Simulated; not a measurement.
# Lu2O6Ga2, r2SCAN: a self-consistent calculation at fixed positions

Program: an electronic-structure code (development build), plane waves with its own PAW datasets. The cell is a known structure type with other elements put in, at an estimated volume. It was generated, and needn't be a real material.

## Input

Lengths are in Å, energies in eV and positions fractional. Keys for the starting density, mixing and convergence are left out.

```yaml
crystal:
  lattice:
    - [2.613823, 4.52727, 0.0]
    - [-2.613823, 4.52727, 0.0]
    - [-2.613823, 1.509086, 5.747402]
  atoms:
    - { symbol: Lu, position: [0.0, 0.0, 0.0] }
    - { symbol: Lu, position: [0.5, 0.0, 0.5] }
    - { symbol: O, position: [0.9713, 0.7787, 0.75] }
    - { symbol: O, position: [0.25, 0.2213, 0.75] }
    - { symbol: O, position: [0.5287, 0.5, 0.75] }
    - { symbol: O, position: [0.0287, 0.2213, 0.25] }
    - { symbol: O, position: [0.75, 0.7787, 0.25] }
    - { symbol: O, position: [0.4713, 0.5, 0.25] }
    - { symbol: Ga, position: [0.25, 0.5, 0.75] }
    - { symbol: Ga, position: [0.75, 0.5, 0.25] }
kpoints:
  mp_grid: { grid: [4, 5, 3], shift: [0.5, 0.0, 0.0] }
magnetization:
  spin_polarized: false
scf:
  occupations: { method: fermi_dirac, width: 0.0317 }
  lower_state_search: "off"
hamiltonian:
  pseudopotentials: { kind: paw }
  xc: r2scan
basis:
  ecutwfc: 500
```

## Result

- Free energy: -40475.5878 eV per cell, -4047.5588 eV per atom (its zero depends on the PAW datasets)
- Energy extrapolated to zero smearing: -40475.5878 eV per cell
- Valence electrons: 112
- k-points at the start of the run: 30
- Spin: not polarised

Electrons near each atom are the smooth valence density's integral over a sphere (radii in Å: Lu 1.40, O 0.95, Ga 1.40). The spheres may overlap, only waves up to 11 Å⁻¹ are summed, and the values aren't ionic charges.

| Atom | Electrons |
|---|---|
| Lu 1 | 22.66 |
| Lu 2 | 22.66 |
| O 3 | 6.08 |
| O 4 | 6.08 |
| O 5 | 6.08 |
| O 6 | 6.08 |
| O 7 | 6.08 |
| O 8 | 6.08 |
| Ga 9 | 17.78 |
| Ga 10 | 17.78 |

Long-wave Fourier components of the smooth valence density, as the integral over the cell of the density times exp(-iG·r), in electrons:

| h k l | d, Å | Re | Im |
|---|---|---|---|
| 0 1 0 | 4.008 | 12.1 | 0.00 |
| 1 0 -1 | 4.008 | 12.1 | 0.00 |
| 1 1 1 | 4.008 | 12.1 | 0.00 |
| 0 1 2 | 3.122 | 59.4 | 0.00 |
| 1 0 1 | 3.122 | 59.4 | 0.00 |
| 1 1 -1 | 3.122 | 59.4 | 0.00 |
| 0 0 2 | 2.874 | -11.2 | 0.00 |
| 1 -1 -1 | 2.614 | 37.4 | 0.00 |
| 1 2 1 | 2.614 | 37.4 | 0.00 |
| 2 1 0 | 2.614 | 37.4 | 0.00 |
| 1 -1 0 | 2.379 | 17.8 | 0.00 |
| 1 2 0 | 2.379 | -17.8 | 0.00 |
| 1 2 2 | 2.379 | 17.8 | 0.00 |
| 1 -1 -2 | 2.379 | -17.8 | 0.00 |

This state isn't known to be the ground state.
